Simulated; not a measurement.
# Ir2B2Tm, PBE: a self-consistent calculation at fixed positions

Program: an electronic-structure code (development build), plane waves with its own PAW datasets. The cell is a known structure type with other elements put in, at an estimated volume. It was generated, and needn't be a real material.

## Input

Lengths are in Å, energies in eV and positions fractional. Keys for the starting density, mixing and convergence are left out.

```yaml
crystal:
  lattice:
    - [0.0, 3.740391, 0.0]
    - [3.740391, 0.0, 0.0]
    - [1.870196, 1.870196, -4.546955]
  atoms:
    - { symbol: Ir, position: [0.75, 0.25, 0.5], spin: 1, spin_axis: [0.35553, 0.35553, -0.8644] }
    - { symbol: Ir, position: [0.25, 0.75, 0.5], spin: -1, spin_axis: [0.35553, 0.35553, -0.8644] }
    - { symbol: B, position: [0.375, 0.375, 0.25] }
    - { symbol: B, position: [0.625, 0.625, 0.75] }
    - { symbol: Tm, position: [0.0, 0.0, 0.0], spin: 2, spin_axis: [0.35553, 0.35553, -0.8644] }
kpoints:
  mp_grid: { grid: [5, 5, 4], shift: [0.0, 0.0, 0.5] }
magnetization:
  noncollinear: true
  spin_orbit: false
scf:
  occupations: { method: fermi_dirac }
hamiltonian:
  pseudopotentials: { kind: paw }
  xc: pbe
basis:
  ecutwfc: 420
```

## Result

- Free energy: -37096.8691 eV per cell, -7419.3738 eV per atom (its zero depends on the PAW datasets)
- Energy extrapolated to zero smearing: -37096.7540 eV per cell
- Valence electrons: 63
- k-points at the start of the run: 100 (the crystal's symmetry wasn't imposed)
- Spin: spinor wavefunctions
- Total spin moment of the cell: about (0.5, 0.5, -1.3) μB

Electrons near each atom are the smooth valence density's integral over a sphere (radii in Å: Ir 1.40, B 1.15, Tm 1.40). The spheres may overlap, only waves up to 11 Å⁻¹ are summed, and the values aren't ionic charges. The spin moments are the program's own, under a smooth weight round each atom that overlaps its neighbours', so an atom can show some of a neighbour's spin and they needn't add up to the total.

| Atom | Electrons | Spin moment (x, y, z), μB |
|---|---|---|
| Ir 1 | 16.54 | 0.00, 0.00, 0.00 |
| Ir 2 | 16.54 | 0.00, 0.00, 0.00 |
| B 3 | 3.07 | 0.00, 0.00, 0.00 |
| B 4 | 3.07 | 0.00, 0.00, 0.00 |
| Tm 5 | 21.07 | 0.52, 0.52, -1.26 |

Long-wave Fourier components of the smooth valence density, as its integral over the cell times exp(-iG·r), in electrons:

| h k l | d, Å | Re | Im |
|---|---|---|---|
| 0 0 1 | 4.547 | -7.61 | 0.00 |
| 0 1 1 | 3.459 | 14.6 | 0.00 |
| 1 0 1 | 3.459 | 14.6 | 0.00 |
| 0 1 0 | 3.459 | 14.6 | 0.00 |
| 1 0 0 | 3.459 | 14.6 | 0.00 |
| 1 -1 0 | 2.645 | -0.61 | 0.00 |
| 1 1 1 | 2.645 | -0.62 | 0.00 |
| 0 1 2 | 2.355 | 14.5 | 0.00 |
| 1 0 2 | 2.355 | 14.5 | 0.00 |
| 0 1 -1 | 2.355 | 14.5 | 0.00 |
| 1 0 -1 | 2.355 | 14.5 | 0.00 |
| 1 1 2 | 2.286 | 27.2 | 0.00 |
| 1 -1 1 | 2.286 | 27.2 | 0.00 |
| 1 -1 -1 | 2.286 | 27.2 | 0.00 |

This state isn't known to be the ground state. An open f shell has many self-consistent states, and a run often ends in a higher one.
